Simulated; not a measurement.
# SrFeO3, r2SCAN +U: a self-consistent calculation at fixed positions

Program: an electronic-structure code (development build), plane waves with its own PAW datasets. The cell is a known structure type with other elements put in, at an estimated volume. It was generated, and needn't be a real material.

## Input

Lengths are in Å, energies in eV and positions fractional. Keys for the starting density, mixing and convergence are left out.

```yaml
crystal:
  lattice:
    - [4.0215608, 0.0, 0.0]
    - [0.0, 4.0215608, 0.0]
    - [0.0, 0.0, 4.0215608]
  atoms:
    - { symbol: Sr, position: [0.0, 0.0, 0.0] }
    - { symbol: Fe, position: [0.5, 0.5, 0.5] }
    - { symbol: O, position: [0.0, 0.0, 0.5] }
    - { symbol: O, position: [0.5, 0.0, 0.0] }
    - { symbol: O, position: [0.0, 0.5, 0.0] }
kpoints:
  mp_grid: { grid: [5, 5, 5], shift: [0.0, 0.0, 0.0] }
magnetization:
  spin_polarized: false
scf:
  occupations: { method: gaussian, width: 0.051 }
  lower_state_search: "off"
hamiltonian:
  pseudopotentials: { kind: paw }
  xc: r2scan
  hubbard: { projectors: atomic, sites: [{ species: Fe, l: d, u_eff: 6.28 }] }
basis:
  ecutwfc: 500
```

## Result

- Free energy: -9728.7422 eV per cell, -1945.7484 eV per atom (its zero depends on the PAW datasets)
- Energy extrapolated to zero smearing: -9728.7329 eV per cell
- Valence electrons: 44
- k-points at the start of the run: 10
- Spin: not polarised

Electrons near each atom are the smooth valence density's integral over a sphere (radii in Å: Sr 1.40, Fe 1.40, O 0.95). The spheres may overlap, only waves up to 11 Å⁻¹ are summed, and the values aren't ionic charges.

| Atom | Electrons |
|---|---|
| Sr 1 | 9.44 |
| Fe 2 | 14.47 |
| O 3 | 5.61 |
| O 4 | 5.61 |
| O 5 | 5.61 |

Eigenvalues of the Hubbard occupation matrices (for one spin):

- Fe 2 3d: 0.44 0.44 0.44 1.00 1.00

Long-wave Fourier components of the smooth valence density, as its integral over the cell times exp(-iG·r), in electrons:

| h k l | d, Å | Re | Im |
|---|---|---|---|
| 0 0 1 | 4.022 | -1.34 | 0.00 |
| 0 1 0 | 4.022 | -1.34 | 0.00 |
| 1 0 0 | 4.022 | -1.34 | 0.00 |
| 0 1 1 | 2.844 | 11.0 | 0.00 |
| 0 1 -1 | 2.844 | 11.0 | 0.00 |
| 1 0 1 | 2.844 | 11.0 | 0.00 |
| 1 0 -1 | 2.844 | 11.0 | 0.00 |
| 1 1 0 | 2.844 | 11.0 | 0.00 |
| 1 -1 0 | 2.844 | 11.0 | 0.00 |
| 1 1 1 | 2.322 | -17.2 | 0.00 |
| 1 1 -1 | 2.322 | -17.2 | 0.00 |
| 1 -1 1 | 2.322 | -17.2 | 0.00 |
| 1 -1 -1 | 2.322 | -17.2 | 0.00 |
| 0 0 2 | 2.011 | 20.1 | 0.00 |

A later search on this cell and these settings reached a state 767 meV per atom lower, so the state above isn't the ground state.
